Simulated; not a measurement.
# FeCoAlAu, PBE: a self-consistent calculation at fixed positions

Program: an electronic-structure code (development build), plane waves with its own PAW datasets. The cell is a known structure type with other elements put in, at an estimated volume, with no exact symmetry. It was generated, and needn't be a real material.

## Input

Lengths are in Å, energies in eV and positions fractional. Keys for the starting density, mixing and convergence are left out.

```yaml
crystal:
  lattice:
    - [-0.04501708, 3.05206027, 3.11107282]
    - [3.03128311, -0.19514027, 3.06965286]
    - [2.86016407, 3.06038502, 0.19088253]
  atoms:
    - { symbol: Fe, position: [0.012471046, 0.020186238, 0.980683267], spin: 2.88, spin_axis: [0.0, 0.0, 1.0] }
    - { symbol: Co, position: [0.248544156, 0.258626161, 0.245060715], spin: 2.16, spin_axis: [0.72346, 0.0, 0.69037] }
    - { symbol: Al, position: [0.498268511, 0.482860764, 0.481828463] }
    - { symbol: Au, position: [0.762043996, 0.759317575, 0.741818033] }
kpoints:
  mp_grid: { grid: [5, 5, 5], shift: [0.0, 0.5, 0.5] }
magnetization:
  noncollinear: true
  spin_orbit: false
scf:
  occupations: { method: gaussian, width: 0.258 }
hamiltonian:
  pseudopotentials: { kind: paw }
  xc: pbe
basis:
  ecutwfc: 420
```

## Result

The moments were held by a constraint that the input above leaves out: spin_locking {"lock_directions": true}.

- Free energy: -23293.7017 eV per cell, -5823.4254 eV per atom (its zero depends on the PAW datasets)
- Energy extrapolated to zero smearing: -23293.6405 eV per cell
- Valence electrons: 55
- k-points at the start of the run: 63
- Spin: spinor wavefunctions
- Total spin moment of the cell: about (0.9, 0.0, 3.7) μB

Electrons near each atom are the smooth valence density's integral over a sphere (radii in Å: Fe 1.40, Co 1.39, Al 1.40, Au 1.40). The spheres may overlap, only waves up to 11 Å⁻¹ are summed, and the values aren't ionic charges. The spin moments are the program's own, under a smooth weight round each atom that overlaps its neighbours', so an atom can show some of a neighbour's spin and they needn't add up to the total.

| Atom | Electrons | Spin moment (x, y, z), μB |
|---|---|---|
| Fe 1 | 15.62 | 0.00, 0.00, 2.67 |
| Co 2 | 16.64 | 0.93, 0.00, 0.90 |
| Al 3 | 2.38 | -0.01, 0.00, -0.01 |
| Au 4 | 18.13 | 0.01, 0.00, 0.05 |

Long-wave Fourier components of the smooth valence density, as its integral over the cell times exp(-iG·r), in electrons:

| h k l | d, Å | Re | Im |
|---|---|---|---|
| 0 1 0 | 3.634 | 11.5 | -1.95 |
| 1 0 0 | 3.524 | 12.6 | -1.36 |
| 1 1 1 | 3.490 | 10.6 | -0.84 |
| 0 0 1 | 3.371 | 11.0 | 0.88 |
| 1 0 1 | 3.151 | -12.8 | 0.38 |
| 1 1 0 | 2.994 | -12.5 | -0.12 |
| 0 1 1 | 2.961 | -12.3 | 0.44 |
| 1 -1 0 | 2.231 | 27.9 | 0.97 |
| 2 1 1 | 2.176 | 27.0 | -2.79 |
| 0 1 -1 | 2.165 | 26.7 | -3.94 |
| 1 2 1 | 2.157 | 26.7 | -3.70 |
| 1 1 2 | 2.091 | 26.0 | 0.22 |
| 1 0 -1 | 2.057 | 25.3 | -2.83 |
| 1 -1 1 | 1.922 | 8.75 | -1.29 |
